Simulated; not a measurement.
# O2LiCrC, PBE with spin-orbit coupling: a self-consistent calculation at fixed positions

Program: an electronic-structure code (development build), plane waves with its own PAW datasets. The cell is a crystal's, with a point defect. It was generated, and needn't be a real material.

## Input

Lengths are in Å, energies in eV and positions fractional. Keys for the starting density, mixing and convergence are left out.

```yaml
crystal:
  lattice:
    - [2.970735, 0.053326, 0.112393]
    - [-1.439186, 2.738754, -0.19634]
    - [0.155579, -2.11194, 5.103938]
  atoms:
    - { symbol: O, position: [0.205256, 0.468382, 0.76126] }
    - { symbol: O, position: [0.693187, 0.488745, 0.249549] }
    - { symbol: Li, position: [0.879646, 0.914351, 0.017685] }
    - { symbol: Cr, position: [0.592691, 0.062567, 0.549333], spin: 3, spin_axis: [-0.1493, -0.53203, 0.83346] }
    - { symbol: C, position: [0.562865, 0.238374, 0.915379] }
kpoints:
  mp_grid: { grid: [7, 7, 4], shift: [0.0, 0.0, 0.5] }
magnetization:
  noncollinear: true
  spin_orbit: true
scf:
  occupations: { method: fermi_dirac }
hamiltonian:
  pseudopotentials: { kind: paw_fr }
  xc: pbe
basis:
  ecutwfc: 420
```

## Result

- Free energy: -4960.6253 eV per cell, -992.1251 eV per atom (its zero depends on the PAW datasets)
- Energy extrapolated to zero smearing: -4960.5774 eV per cell
- Valence electrons: 33
- k-points at the start of the run: 196
- Spin: spinor wavefunctions
- Total spin moment of the cell: about (-0.2, -2.0, 1.2) μB

Electrons near each atom are the smooth valence density's integral over a sphere (radii in Å: O 0.95, Li 1.40, Cr 1.40, C 1.06). The spheres may overlap, only waves up to 11 Å⁻¹ are summed, and the values aren't ionic charges. The spin moments are the program's own, under a smooth weight round each atom that overlaps its neighbours', so an atom can show some of a neighbour's spin and they needn't add up to the total.

| Atom | Electrons | Spin moment (x, y, z), μB |
|---|---|---|
| O 1 | 5.72 | -0.02, -0.21, 0.12 |
| O 2 | 5.64 | -0.01, -0.14, 0.08 |
| Li 3 | 4.68 | 0.00, 0.03, -0.01 |
| Cr 4 | 14.25 | -0.15, -1.84, 1.05 |
| C 5 | 3.85 | 0.00, -0.01, 0.01 |

Long-wave Fourier components of the smooth valence density, as its integral over the cell times exp(-iG·r), in electrons:

| h k l | d, Å | Re | Im |
|---|---|---|---|
| 0 0 1 | 4.979 | -5.67 | 5.01 |
| 0 1 -1 | 2.759 | -9.13 | -0.20 |
| 1 0 0 | 2.622 | -7.93 | 6.61 |
| 1 -1 1 | 2.518 | 1.60 | -6.79 |
| 0 1 0 | 2.498 | 1.62 | -5.14 |
| 0 0 2 | 2.490 | 1.48 | -3.06 |
| 1 0 -1 | 2.487 | 0.86 | -2.10 |
| 1 -1 0 | 2.481 | -6.41 | 0.47 |
| 0 1 -2 | 2.337 | 14.3 | 3.52 |
| 1 0 1 | 2.183 | 10.8 | -3.21 |
| 1 -1 2 | 2.069 | -3.47 | 3.92 |
| 1 -1 -1 | 2.008 | 12.9 | 2.04 |
| 1 0 -2 | 1.966 | -5.94 | 1.98 |
| 0 1 1 | 1.925 | -2.74 | 3.98 |

This state isn't known to be the ground state.
